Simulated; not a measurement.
# O6Gd2B2, PBE +U: a self-consistent calculation at fixed positions

Program: an electronic-structure code (development build), plane waves with its own PAW datasets. The cell is a known structure type with other elements put in, at an estimated volume. It was generated, and needn't be a real material.

## Input

Lengths are in Å, energies in eV and positions fractional. Keys for the starting density, mixing and convergence are left out.

```yaml
crystal:
  lattice:
    - [2.56483699, 4.44242312, 0.0]
    - [-2.56483699, 4.44242312, 0.0]
    - [-2.56483699, 1.48080437, 5.36940439]
  atoms:
    - { symbol: O, position: [0.9497, 0.5, 0.75] }
    - { symbol: O, position: [0.5503, 0.1997, 0.75] }
    - { symbol: O, position: [0.25, 0.8003, 0.75] }
    - { symbol: O, position: [0.0503, 0.5, 0.25] }
    - { symbol: O, position: [0.4497, 0.8003, 0.25] }
    - { symbol: O, position: [0.75, 0.1997, 0.25] }
    - { symbol: Gd, position: [0.0, 0.0, 0.0] }
    - { symbol: Gd, position: [0.5, 0.0, 0.5] }
    - { symbol: B, position: [0.25, 0.5, 0.75] }
    - { symbol: B, position: [0.75, 0.5, 0.25] }
kpoints:
  mp_grid: { grid: [4, 5, 4], shift: [0.0, 0.0, 0.0] }
magnetization:
  spin_polarized: true
scf:
  occupations: { method: fermi_dirac, width: 0.1438 }
hamiltonian:
  pseudopotentials: { kind: paw }
  xc: pbe
  hubbard:
    projectors: all-electron-ortho-atomic
    sites: [{ species: Gd, l: f, u_eff: 3.9 }]
basis:
  ecutwfc: 420
```

## Result

- Free energy: -22393.2186 eV per cell, -2239.3219 eV per atom (its zero depends on the PAW datasets)
- Energy extrapolated to zero smearing: -22393.2186 eV per cell
- Valence electrons: 78
- k-points at the start of the run: 42
- Spin: collinear
- Total spin moment of the cell: about 0.0 μB

Electrons near each atom are the smooth valence density's integral over a sphere (radii in Å: O 0.95, Gd 1.40, B 1.15). The spheres may overlap, only waves up to 11 Å⁻¹ are summed, and the values aren't ionic charges. The spin moments are the program's own, from other spheres that don't overlap.

| Atom | Electrons | Spin moment, μB |
|---|---|---|
| O 1 | 5.78 | 0.00 |
| O 2 | 5.78 | 0.00 |
| O 3 | 5.78 | 0.00 |
| O 4 | 5.78 | 0.00 |
| O 5 | 5.78 | 0.00 |
| O 6 | 5.78 | 0.00 |
| Gd 7 | 15.91 | -6.81 |
| Gd 8 | 15.91 | 6.81 |
| B 9 | 3.62 | 0.00 |
| B 10 | 3.62 | 0.00 |

Long-wave Fourier components of the smooth valence density, as the integral over the cell of the density times exp(-iG·r), in electrons:

| h k l | d, Å | Re | Im |
|---|---|---|---|
| 1 1 1 | 3.890 | 18.0 | 0.00 |
| 0 1 0 | 3.890 | 18.0 | 0.00 |
| 1 0 -1 | 3.890 | 18.0 | 0.00 |
| 0 1 2 | 2.984 | 26.4 | 0.00 |
| 1 1 -1 | 2.984 | 26.4 | 0.00 |
| 1 0 1 | 2.984 | 26.4 | 0.00 |
| 0 0 2 | 2.685 | -8.10 | 0.00 |
| 1 2 1 | 2.565 | 8.10 | 0.00 |
| 2 1 0 | 2.565 | 8.10 | 0.00 |
| 1 -1 -1 | 2.565 | 8.10 | 0.00 |
| 1 2 0 | 2.314 | 18.2 | 0.00 |
| 1 2 2 | 2.314 | -18.2 | 0.00 |
| 2 1 1 | 2.314 | 18.2 | 0.00 |
| 2 1 -1 | 2.314 | -18.2 | 0.00 |

This state isn't known to be the ground state.
